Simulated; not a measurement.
# As10Lu2, r2SCAN: a self-consistent calculation at fixed positions

Program: an electronic-structure code (development build), plane waves with its own PAW datasets. The cell is a known structure type with other elements put in, then strained and with its atoms displaced. It was generated, and needn't be a real material.

## Input

Lengths are in Å, energies in eV and positions fractional. Keys for the starting density, mixing and convergence are left out.

```yaml
crystal:
  lattice:
    - [5.881537, 0.028726, 0.05805]
    - [-2.915891, 5.07648, -0.011803]
    - [0.095884, 0.032846, 9.453433]
  atoms:
    - { symbol: As, position: [0.357875, 0.66612, 0.651253] }
    - { symbol: As, position: [0.693542, 0.320155, 0.148663] }
    - { symbol: As, position: [0.188734, 0.863079, 0.951204] }
    - { symbol: As, position: [0.380733, 0.213867, 0.461648] }
    - { symbol: As, position: [0.174592, 0.341794, 0.936792] }
    - { symbol: As, position: [0.859794, 0.162207, 0.449835] }
    - { symbol: As, position: [0.638123, 0.807163, 0.939931] }
    - { symbol: As, position: [0.840812, 0.668347, 0.43672] }
    - { symbol: As, position: [0.982257, 0.987408, 0.162211] }
    - { symbol: As, position: [0.013178, 0.020491, 0.696972] }
    - { symbol: Lu, position: [0.335296, 0.69595, 0.250124] }
    - { symbol: Lu, position: [0.686572, 0.325472, 0.737366] }
kpoints:
  mp_grid: { grid: [4, 4, 2], shift: [0.0, 0.0, 0.5] }
magnetization:
  spin_polarized: false
scf:
  occupations: { method: methfessel_paxton, width: 0.011 }
  lower_state_search: "off"
hamiltonian:
  pseudopotentials: { kind: paw }
  xc: r2scan
basis:
  ecutwfc: 500
```

## Result

- Free energy: -78130.6603 eV per cell, -6510.8884 eV per atom (its zero depends on the PAW datasets)
- Energy extrapolated to zero smearing: -78130.6602 eV per cell
- Valence electrons: 200
- k-points at the start of the run: 16
- Spin: not polarised

Electrons near each atom are the smooth valence density's integral over a sphere (radii in Å: As 1.40, Lu 1.40). The spheres may overlap, only waves up to 11 Å⁻¹ are summed, and the values aren't ionic charges.

| Atom | Electrons |
|---|---|
| As 1 | 13.68 |
| As 2 | 13.67 |
| As 3 | 13.86 |
| As 4 | 13.80 |
| As 5 | 13.83 |
| As 6 | 13.79 |
| As 7 | 13.83 |
| As 8 | 13.80 |
| As 9 | 13.85 |
| As 10 | 13.78 |
| Lu 11 | 22.55 |
| Lu 12 | 22.58 |

Long-wave Fourier components of the smooth valence density, as its integral over the cell times exp(-iG·r), in electrons:

| h k l | d, Å | Re | Im |
|---|---|---|---|
| 0 0 1 | 9.452 | 0.51 | 3.12 |
| 1 0 0 | 5.114 | 1.91 | 2.19 |
| 0 1 0 | 5.091 | 5.90 | -1.30 |
| 1 -1 0 | 5.071 | -0.41 | 4.38 |
| 0 0 2 | 4.726 | -6.53 | 0.67 |
| 1 0 1 | 4.537 | -5.65 | -12.0 |
| 0 1 1 | 4.495 | 22.9 | 10.2 |
| 1 -1 1 | 4.495 | 5.99 | 12.9 |
| 0 1 -1 | 4.469 | -11.2 | 12.6 |
| 1 0 -1 | 4.459 | 10.3 | -9.20 |
| 1 -1 -1 | 4.443 | -7.42 | 3.12 |
| 1 0 2 | 3.507 | 14.7 | -2.81 |
| 1 -1 2 | 3.481 | 20.7 | 2.22 |
| 0 1 2 | 3.475 | 6.72 | -5.33 |

This state isn't known to be the ground state.
